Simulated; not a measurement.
# Pr2O6Al2, PBE: a self-consistent calculation at fixed positions

Program: an electronic-structure code (development build), plane waves with its own PAW datasets. The cell is disordered. It was generated, and needn't be a real material.

## Input

Lengths are in Å, energies in eV and positions fractional. Keys for the starting density, mixing and convergence are left out.

```yaml
crystal:
  lattice:
    - [4.603875, -0.178033, -0.280603]
    - [-0.436679, 5.302148, -0.076991]
    - [-1.180162, -0.696619, 4.651448]
  atoms:
    - { symbol: Pr, position: [0.624693, 0.565534, 0.380741] }
    - { symbol: Pr, position: [0.781412, 0.043105, 0.064964] }
    - { symbol: O, position: [0.147501, 0.323074, 0.814879] }
    - { symbol: O, position: [0.197345, 0.611915, 0.763327] }
    - { symbol: O, position: [0.83065, 0.14811, 0.592949] }
    - { symbol: O, position: [0.292299, 0.808869, 0.077335] }
    - { symbol: O, position: [0.444376, 0.300708, 0.716036] }
    - { symbol: O, position: [0.13157, 0.669773, 0.348652] }
    - { symbol: Al, position: [0.16757, 0.964495, 0.733684] }
    - { symbol: Al, position: [0.891591, 0.532654, 0.950057] }
kpoints:
  mp_grid: { grid: [4, 4, 4], shift: [0.0, 0.0, 0.0] }
magnetization:
  spin_polarized: false
scf:
  occupations: { method: fermi_dirac }
  lower_state_search: "off"
hamiltonian:
  pseudopotentials: { kind: paw }
  xc: pbe
basis:
  ecutwfc: 420
```

## Result

- Free energy: -18333.6683 eV per cell, -1833.3668 eV per atom (its zero depends on the PAW datasets)
- Energy extrapolated to zero smearing: -18333.3061 eV per cell
- Valence electrons: 68
- k-points at the start of the run: 36
- Spin: not polarised

Electrons near each atom are the smooth valence density's integral over a sphere (radii in Å: Pr 1.40, O 0.95, Al 1.40). The spheres may overlap, only waves up to 11 Å⁻¹ are summed, and the values aren't ionic charges.

| Atom | Electrons |
|---|---|
| Pr 1 | 10.70 |
| Pr 2 | 10.77 |
| O 3 | 5.87 |
| O 4 | 5.80 |
| O 5 | 5.70 |
| O 6 | 5.74 |
| O 7 | 5.66 |
| O 8 | 5.71 |
| Al 9 | 3.40 |
| Al 10 | 3.47 |

Long-wave Fourier components of the smooth valence density, as the integral over the cell of the density times exp(-iG·r), in electrons:

| h k l | d, Å | Re | Im |
|---|---|---|---|
| 0 1 0 | 5.195 | -5.20 | 1.09 |
| 0 0 1 | 4.555 | 1.49 | 3.77 |
| 1 0 0 | 4.346 | 1.94 | -0.84 |
| 1 0 -1 | 3.804 | -6.24 | -6.26 |
| 0 1 -1 | 3.783 | -4.00 | 2.52 |
| 1 -1 0 | 3.651 | -4.77 | 8.48 |
| 0 1 1 | 3.153 | 21.5 | -1.30 |
| 1 1 0 | 3.087 | 11.2 | 9.12 |
| 1 1 -1 | 3.075 | 4.49 | 7.25 |
| 1 -1 -1 | 3.064 | -0.34 | 3.69 |
| 1 0 1 | 2.740 | 7.62 | -2.54 |
| 1 -1 1 | 2.674 | -7.76 | 6.93 |
| 0 2 0 | 2.597 | -3.95 | -8.73 |
| 0 2 -1 | 2.457 | 4.02 | 13.1 |

This state isn't known to be the ground state. Spin polarisation was switched off, and a magnetic state may lie much lower.
